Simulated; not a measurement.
# NdP2Ni2, PBE: a self-consistent calculation at fixed positions

Program: an electronic-structure code (development build), plane waves with its own PAW datasets. The cell is strained, with displaced atoms. It was generated, and needn't be a real material.

## Input

Lengths are in Å, energies in eV and positions fractional. Keys for the starting density, mixing and convergence are left out.

```yaml
crystal:
  lattice:
    - [-0.062885, 4.154989, 0.099055]
    - [3.994457, -0.062885, 0.070057]
    - [1.881715, 1.927184, -4.826086]
  atoms:
    - { symbol: Nd, position: [0.96097, 0.968707, 0.048877] }
    - { symbol: P, position: [0.403747, 0.361251, 0.288782] }
    - { symbol: P, position: [0.610783, 0.601791, 0.77905] }
    - { symbol: Ni, position: [0.743491, 0.303182, 0.492718] }
    - { symbol: Ni, position: [0.299359, 0.74917, 0.512178] }
kpoints:
  mp_grid: { grid: [5, 5, 4], shift: [0.0, 0.5, 0.0] }
magnetization:
  spin_polarized: false
scf:
  occupations: { method: fermi_dirac }
  lower_state_search: "off"
hamiltonian:
  pseudopotentials: { kind: paw }
  xc: pbe
basis:
  ecutwfc: 420
```

## Result

- Free energy: -20524.4156 eV per cell, -4104.8831 eV per atom (its zero depends on the PAW datasets)
- Energy extrapolated to zero smearing: -20524.1063 eV per cell
- Valence electrons: 60
- k-points at the start of the run: 51
- Spin: not polarised

Electrons near each atom are the smooth valence density's integral over a sphere (radii in Å: Nd 1.40, P 1.39, Ni 1.38). The spheres may overlap, only waves up to 11 Å⁻¹ are summed, and the values aren't ionic charges.

| Atom | Electrons |
|---|---|
| Nd 1 | 11.54 |
| P 2 | 5.06 |
| P 3 | 4.72 |
| Ni 4 | 18.04 |
| Ni 5 | 17.93 |

Long-wave Fourier components of the smooth valence density, as its integral over the cell times exp(-iG·r), in electrons:

| h k l | d, Å | Re | Im |
|---|---|---|---|
| 0 0 1 | 4.904 | -22.6 | -2.56 |
| 1 0 0 | 3.891 | -1.26 | 3.05 |
| 1 0 1 | 3.756 | 12.4 | -0.77 |
| 0 1 0 | 3.744 | -0.59 | 2.04 |
| 0 1 1 | 3.651 | 7.92 | -1.15 |
| 1 -1 0 | 2.924 | -15.8 | -1.01 |
| 1 1 1 | 2.832 | -16.2 | 8.59 |
| 1 0 -1 | 2.631 | 9.10 | 2.77 |
| 0 1 -1 | 2.575 | 11.9 | 2.21 |
| 1 -1 -1 | 2.521 | 28.6 | 2.86 |
| 1 1 0 | 2.517 | 28.5 | -5.15 |
| 1 0 2 | 2.509 | -0.92 | -1.47 |
| 1 -1 1 | 2.502 | 27.2 | -0.80 |
| 0 1 2 | 2.486 | 4.89 | -2.28 |

This state isn't known to be the ground state.
